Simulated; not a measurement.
# GeCu2Se4Ag, a composed functional: a self-consistent calculation at fixed positions

Program: an electronic-structure code (development build), plane waves with its own PAW datasets. The cell is a known structure type with other elements put in, at an estimated volume. It was generated, and needn't be a real material.

## Input

Lengths are in Å, energies in eV and positions fractional. Keys for the starting density, mixing and convergence are left out.

```yaml
crystal:
  lattice:
    - [0.0, 5.745734, 0.0]
    - [5.745734, 0.0, 0.0]
    - [2.872867, 2.872867, -5.524279]
  atoms:
    - { symbol: Ge, position: [0.5, 0.5, 0.0] }
    - { symbol: Cu, position: [0.25, 0.75, 0.5] }
    - { symbol: Cu, position: [0.75, 0.25, 0.5] }
    - { symbol: Se, position: [0.4042, 0.4042, 0.7326] }
    - { symbol: Se, position: [0.5958, 0.1368, 0.2674] }
    - { symbol: Se, position: [0.8632, 0.8632, 0.7326] }
    - { symbol: Se, position: [0.1368, 0.5958, 0.2674] }
    - { symbol: Ag, position: [0.0, 0.0, 0.0] }
kpoints:
  mp_grid: { grid: [4, 4, 3], shift: [0.5, 0.5, 0.0] }
magnetization:
  spin_polarized: false
scf:
  occupations: { method: fermi_dirac }
  lower_state_search: "off"
hamiltonian:
  pseudopotentials: { kind: paw }
  xc:
    exchange: { pbe: { weight: 1.0, kappa: 0.606, mu: 0.1224 } }
    correlation: { pbe: { weight: 1.0, beta: 0.0858 } }
basis:
  ecutwfc: 420
```

## Result

- Free energy: -46548.8976 eV per cell, -5818.6122 eV per atom (its zero depends on the PAW datasets)
- Energy extrapolated to zero smearing: -46548.8233 eV per cell
- Valence electrons: 135
- k-points at the start of the run: 16
- Spin: not polarised

Electrons near each atom are the smooth valence density's integral over a sphere (radii in Å: Ge 1.40, Cu 1.40, Se 1.40, Ag 1.40). The spheres may overlap, only waves up to 11 Å⁻¹ are summed, and the values aren't ionic charges.

| Atom | Electrons |
|---|---|
| Ge 1 | 13.06 |
| Cu 2 | 18.56 |
| Cu 3 | 18.56 |
| Se 4 | 15.07 |
| Se 5 | 15.07 |
| Se 6 | 15.07 |
| Se 7 | 15.07 |
| Ag 8 | 18.02 |

Long-wave Fourier components of the smooth valence density, as its integral over the cell times exp(-iG·r), in electrons:

| h k l | d, Å | Re | Im |
|---|---|---|---|
| 0 0 1 | 5.524 | -12.0 | 0.00 |
| 0 1 0 | 5.098 | -0.34 | 0.00 |
| 0 1 1 | 5.098 | -0.34 | 0.00 |
| 1 0 0 | 5.098 | -0.34 | 0.00 |
| 1 0 1 | 5.098 | -0.34 | 0.00 |
| 1 1 1 | 4.063 | -5.62 | 0.00 |
| 1 -1 0 | 4.063 | -5.61 | 0.00 |
| 1 1 0 | 3.273 | 53.4 | 44.7 |
| 1 -1 1 | 3.273 | 53.4 | 44.7 |
| 1 -1 -1 | 3.273 | 53.4 | -44.7 |
| 1 1 2 | 3.273 | 53.4 | -44.7 |
| 0 1 2 | 3.101 | 7.86 | 0.00 |
| 0 1 -1 | 3.101 | 7.86 | 0.00 |
| 1 0 2 | 3.101 | 7.86 | 0.00 |

This state isn't known to be the ground state.
